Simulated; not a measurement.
# BaEr2NiO5, r2SCAN: a self-consistent calculation at fixed positions

Program: an electronic-structure code (development build), plane waves with its own PAW datasets. The cell matches entry 1008460 of the Crystallography Open Database, at 0.995 times its volume per atom.

## Input

Lengths are in Å, energies in eV and positions fractional. Keys for the starting density, mixing and convergence are left out.

```yaml
crystal:
  lattice:
    - [-1.87411206, 2.86760462, 5.6421052]
    - [1.87411206, -2.86760462, 5.6421052]
    - [1.87411206, 2.86760462, -5.6421052]
  atoms:
    - { symbol: Ba, position: [0.5, 0.0, 0.5] }
    - { symbol: Er, position: [0.2028, 0.2028, 0.0] }
    - { symbol: Er, position: [0.7972, 0.7972, 0.0] }
    - { symbol: Ni, position: [0.0, 0.5, 0.5] }
    - { symbol: O, position: [0.3905, 0.6487, 0.7418] }
    - { symbol: O, position: [0.9069, 0.6487, 0.2582] }
    - { symbol: O, position: [0.6095, 0.3513, 0.2582] }
    - { symbol: O, position: [0.0931, 0.3513, 0.7418] }
    - { symbol: O, position: [0.0, 0.0, 0.0] }
kpoints:
  mp_grid: { grid: [4, 5, 6], shift: [0.5, 0.5, 0.0] }
magnetization:
  spin_polarized: false
scf:
  occupations: { method: fermi_dirac, width: 0.0835 }
  lower_state_search: standard
hamiltonian:
  pseudopotentials: { kind: paw }
  xc: r2scan
basis:
  ecutwfc: 500
```

## Result

- Free energy: -38857.5057 eV per cell, -4317.5006 eV per atom (its zero depends on the PAW datasets)
- Energy extrapolated to zero smearing: -38857.1979 eV per cell
- Valence electrons: 102
- k-points at the start of the run: 60
- Spin: not polarised

Electrons near each atom are the smooth valence density's integral over a sphere (radii in Å: Ba 1.40, Er 1.40, Ni 1.38, O 0.95). The spheres may overlap, only waves up to 11 Å⁻¹ are summed, and the values aren't ionic charges.

| Atom | Electrons |
|---|---|
| Ba 1 | 7.36 |
| Er 2 | 20.11 |
| Er 3 | 20.11 |
| Ni 4 | 18.06 |
| O 5 | 5.69 |
| O 6 | 5.69 |
| O 7 | 5.69 |
| O 8 | 5.69 |
| O 9 | 5.81 |

Long-wave Fourier components of the smooth valence density, as its integral over the cell times exp(-iG·r), in electrons:

| h k l | d, Å | Re | Im |
|---|---|---|---|
| 1 1 -1 | 5.642 | -9.13 | 0.00 |
| 0 1 -1 | 5.113 | 26.5 | 0.00 |
| 1 0 0 | 5.113 | 26.5 | 0.00 |
| 0 1 0 | 3.557 | -7.59 | 0.00 |
| 1 0 -1 | 3.557 | -7.59 | 0.00 |
| 1 2 -2 | 3.145 | -9.44 | 0.00 |
| 2 1 -1 | 3.145 | -9.44 | 0.00 |
| 0 0 1 | 3.138 | 16.2 | 0.00 |
| 1 -1 0 | 3.138 | 16.2 | 0.00 |
| 1 -1 1 | 2.868 | 31.2 | 0.00 |
| 2 2 -2 | 2.821 | 16.5 | 0.00 |
| 0 2 -1 | 2.742 | -33.9 | 0.00 |
| 1 1 0 | 2.742 | -33.9 | 0.00 |
| 1 1 -2 | 2.742 | -33.9 | 0.00 |

This state isn't known to be the ground state.
